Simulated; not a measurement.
# Ru, r2SCAN +U: a self-consistent calculation at fixed positions

Program: an electronic-structure code (development build), plane waves with its own PAW datasets. The cell matches entry 1534914 of the Crystallography Open Database, at 1.012 times its volume per atom.

## Input

Lengths are in Å, energies in eV and positions fractional. Keys for the starting density, mixing and convergence are left out.

```yaml
crystal:
  lattice:
    - [0.0, 1.922372, 1.922372]
    - [1.922372, 0.0, 1.922372]
    - [1.922372, 1.922372, 0.0]
  atoms:
    - { symbol: Ru, position: [0.0, 0.0, 0.0] }
kpoints:
  mp_grid: { grid: [8, 8, 8], shift: [0.0, 0.0, 0.0] }
magnetization:
  spin_polarized: false
scf:
  occupations: { method: fermi_dirac }
  lower_state_search: "off"
hamiltonian:
  pseudopotentials: { kind: paw }
  xc: r2scan
  hubbard:
    projectors: all-electron-ortho-atomic
    sites: [{ species: Ru, l: d, u_eff: 2.09 }]
basis:
  ecutwfc: 500
```

## Result

- Free energy: -5888.4903 eV per cell, -5888.4903 eV per atom (its zero depends on the PAW datasets)
- Energy extrapolated to zero smearing: -5888.4752 eV per cell
- Valence electrons: 16
- k-points at the start of the run: 29
- Spin: not polarised

Electrons near each atom are the smooth valence density's integral over a sphere (radii in Å: Ru 1.40). The spheres may overlap, only waves up to 11 Å⁻¹ are summed, and the values aren't ionic charges.

| Atom | Electrons |
|---|---|
| Ru 1 | 15.29 |

Eigenvalues of the Hubbard occupation matrices (for one spin):

- Ru 1 4d: 0.71 0.71 0.71 0.73 0.73

Long-wave Fourier components of the smooth valence density, as its integral over the cell times exp(-iG·r), in electrons:

| h k l | d, Å | Re | Im |
|---|---|---|---|
| 0 0 1 | 2.220 | 6.74 | 0.00 |
| 0 1 0 | 2.220 | 6.74 | 0.00 |
| 1 0 0 | 2.220 | 6.74 | 0.00 |
| 1 1 1 | 2.220 | 6.74 | 0.00 |
| 0 1 1 | 1.922 | 5.36 | 0.00 |
| 1 0 1 | 1.922 | 5.36 | 0.00 |
| 1 1 0 | 1.922 | 5.36 | 0.00 |
| 0 1 -1 | 1.359 | 2.30 | 0.00 |
| 1 0 -1 | 1.359 | 2.30 | 0.00 |
| 1 1 2 | 1.359 | 2.30 | 0.00 |
| 1 2 1 | 1.359 | 2.30 | 0.00 |
| 1 -1 0 | 1.359 | 2.30 | 0.00 |
| 2 1 1 | 1.359 | 2.30 | 0.00 |
| 0 1 2 | 1.159 | 1.17 | 0.00 |

This state isn't known to be the ground state.
